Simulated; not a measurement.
# Bi4Pb2CdS9, a composed functional: a self-consistent calculation at fixed positions

Program: an electronic-structure code (development build), plane waves with its own PAW datasets. The cell is strained, with displaced atoms. It was generated, and needn't be a real material.

## Input

Lengths are in Å, energies in eV and positions fractional. Keys for the starting density, mixing and convergence are left out.

```yaml
crystal:
  lattice:
    - [-0.00569, 3.856305, -0.096983]
    - [6.773304, -1.937485, 0.048235]
    - [2.673648, 0.357235, -14.99913]
  atoms:
    - { symbol: Bi, position: [0.748598, 0.504629, 0.85929] }
    - { symbol: Bi, position: [0.256471, 0.520236, 0.127782] }
    - { symbol: Bi, position: [0.257779, 0.692395, 0.566965] }
    - { symbol: Bi, position: [0.641889, 0.332946, 0.442284] }
    - { symbol: Pb, position: [0.01361, 0.078797, 0.683939] }
    - { symbol: Pb, position: [0.972456, 0.926323, 0.314911] }
    - { symbol: Cd, position: [0.948695, 0.002346, 0.9865] }
    - { symbol: S, position: [0.635362, 0.263872, 0.044884] }
    - { symbol: S, position: [0.284537, 0.701498, 0.986811] }
    - { symbol: S, position: [0.132847, 0.239674, 0.854656] }
    - { symbol: S, position: [0.901396, 0.784639, 0.157655] }
    - { symbol: S, position: [0.030011, 0.004286, 0.500326] }
    - { symbol: S, position: [0.705537, 0.425194, 0.615954] }
    - { symbol: S, position: [0.302765, 0.615836, 0.386591] }
    - { symbol: S, position: [0.422392, 0.80933, 0.727648] }
    - { symbol: S, position: [0.572159, 0.191236, 0.277124] }
kpoints:
  mp_grid: { grid: [5, 3, 2], shift: [0.5, 0.0, 0.5] }
magnetization:
  spin_polarized: false
scf:
  occupations: { method: fermi_dirac, width: 0.1416 }
  lower_state_search: "off"
hamiltonian:
  pseudopotentials: { kind: paw }
  xc: { exchange: b88, correlation: lda }
basis:
  ecutwfc: 420
```

## Result

- Free energy: -90883.0579 eV per cell, -5680.1911 eV per atom (its zero depends on the PAW datasets)
- Energy extrapolated to zero smearing: -90883.0310 eV per cell
- Valence electrons: 162
- k-points at the start of the run: 15
- Spin: not polarised

Electrons near each atom are the smooth valence density's integral over a sphere (radii in Å: Bi 1.40, Pb 1.40, Cd 1.40, S 1.32). The spheres may overlap, only waves up to 11 Å⁻¹ are summed, and the values aren't ionic charges.

| Atom | Electrons |
|---|---|
| Bi 1 | 12.63 |
| Bi 2 | 12.82 |
| Bi 3 | 12.82 |
| Bi 4 | 12.70 |
| Pb 5 | 12.01 |
| Pb 6 | 12.05 |
| Cd 7 | 18.71 |
| S 8 | 5.25 |
| S 9 | 5.49 |
| S 10 | 5.46 |
| S 11 | 5.35 |
| S 12 | 5.39 |
| S 13 | 5.46 |
| S 14 | 5.35 |
| S 15 | 5.40 |
| S 16 | 5.36 |

Long-wave Fourier components of the smooth valence density, as its integral over the cell times exp(-iG·r), in electrons:

| h k l | d, Å | Re | Im |
|---|---|---|---|
| 0 0 1 | 14.985 | 2.98 | 1.81 |
| 0 0 2 | 7.493 | 19.9 | 0.15 |
| 0 1 0 | 6.665 | 3.06 | 2.83 |
| 0 1 1 | 6.531 | 5.12 | -0.49 |
| 0 1 -1 | 5.728 | -0.35 | -0.17 |
| 0 1 2 | 5.481 | 9.15 | 1.72 |
| 0 0 3 | 4.995 | 12.9 | 1.40 |
| 0 1 -2 | 4.595 | -12.6 | -2.98 |
| 0 1 3 | 4.384 | 33.3 | 7.35 |
| 0 0 4 | 3.746 | -3.30 | 0.69 |
| 1 -1 0 | 3.713 | 14.6 | -0.88 |
| 0 1 -3 | 3.697 | 50.3 | -5.86 |
| 1 0 0 | 3.690 | 22.3 | 1.36 |
| 1 0 1 | 3.666 | 9.69 | 8.43 |

This state isn't known to be the ground state.
